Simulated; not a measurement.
# Be4Cu4, PBE: a self-consistent calculation at fixed positions

Program: an electronic-structure code (development build), plane waves with its own PAW datasets. The cell is strained, with displaced atoms. It was generated, and needn't be a real material.

## Input

Lengths are in Å, energies in eV and positions fractional. Keys for the starting density, mixing and convergence are left out.

```yaml
crystal:
  lattice:
    - [2.578699, 2.590673, -2.591465]
    - [-2.577657, 2.584424, 2.586258]
    - [2.591163, -0.002083, 2.601846]
  atoms:
    - { symbol: Be, position: [0.000265, 0.025599, 0.034616] }
    - { symbol: Be, position: [0.509097, 0.48914, 0.024547] }
    - { symbol: Be, position: [0.737332, 0.260361, 0.503306] }
    - { symbol: Be, position: [0.236862, 0.745032, 0.485791] }
    - { symbol: Cu, position: [0.250003, 0.248436, 0.537441] }
    - { symbol: Cu, position: [0.760431, 0.734956, 0.478754] }
    - { symbol: Cu, position: [0.499983, 0.994212, 0.989475] }
    - { symbol: Cu, position: [0.99364, 0.509708, 0.015959] }
kpoints:
  mp_grid: { grid: [4, 4, 5], shift: [0.0, 0.0, 0.0] }
magnetization:
  spin_polarized: false
scf:
  occupations: { method: fermi_dirac }
  lower_state_search: "off"
hamiltonian:
  pseudopotentials: { kind: paw }
  xc: pbe
basis:
  ecutwfc: 420
```

## Result

- Free energy: -26871.6286 eV per cell, -3358.9536 eV per atom (its zero depends on the PAW datasets)
- Energy extrapolated to zero smearing: -26871.5921 eV per cell
- Valence electrons: 84
- k-points at the start of the run: 42
- Spin: not polarised

Electrons near each atom are the smooth valence density's integral over a sphere (radii in Å: Be 1.31, Cu 1.40). The spheres may overlap, only waves up to 11 Å⁻¹ are summed, and the values aren't ionic charges.

| Atom | Electrons |
|---|---|
| Be 1 | 2.61 |
| Be 2 | 2.67 |
| Be 3 | 2.66 |
| Be 4 | 2.62 |
| Cu 5 | 19.30 |
| Cu 6 | 19.36 |
| Cu 7 | 19.24 |
| Cu 8 | 19.35 |

Long-wave Fourier components of the smooth valence density, as the integral over the cell of the density times exp(-iG·r), in electrons:

| h k l | d, Å | Re | Im |
|---|---|---|---|
| 1 0 0 | 4.227 | 1.07 | 0.69 |
| 0 1 0 | 4.220 | -1.50 | 1.26 |
| 0 0 1 | 3.672 | 0.43 | 0.60 |
| 1 -1 0 | 3.654 | -0.12 | -3.87 |
| 1 0 -1 | 2.776 | -6.13 | 2.86 |
| 0 1 1 | 2.772 | 6.52 | 3.56 |
| 0 1 -1 | 2.768 | -3.95 | -1.48 |
| 1 0 1 | 2.768 | 4.17 | -2.15 |
| 1 -1 -1 | 2.595 | -51.2 | -0.17 |
| 1 1 0 | 2.587 | -52.3 | -0.75 |
| 1 -1 1 | 2.585 | -51.9 | 3.21 |
| 2 -1 0 | 2.205 | 2.74 | -2.39 |
| 1 -2 0 | 2.202 | -2.93 | 3.35 |
| 1 1 -1 | 2.116 | -0.38 | 1.06 |

This state isn't known to be the ground state.
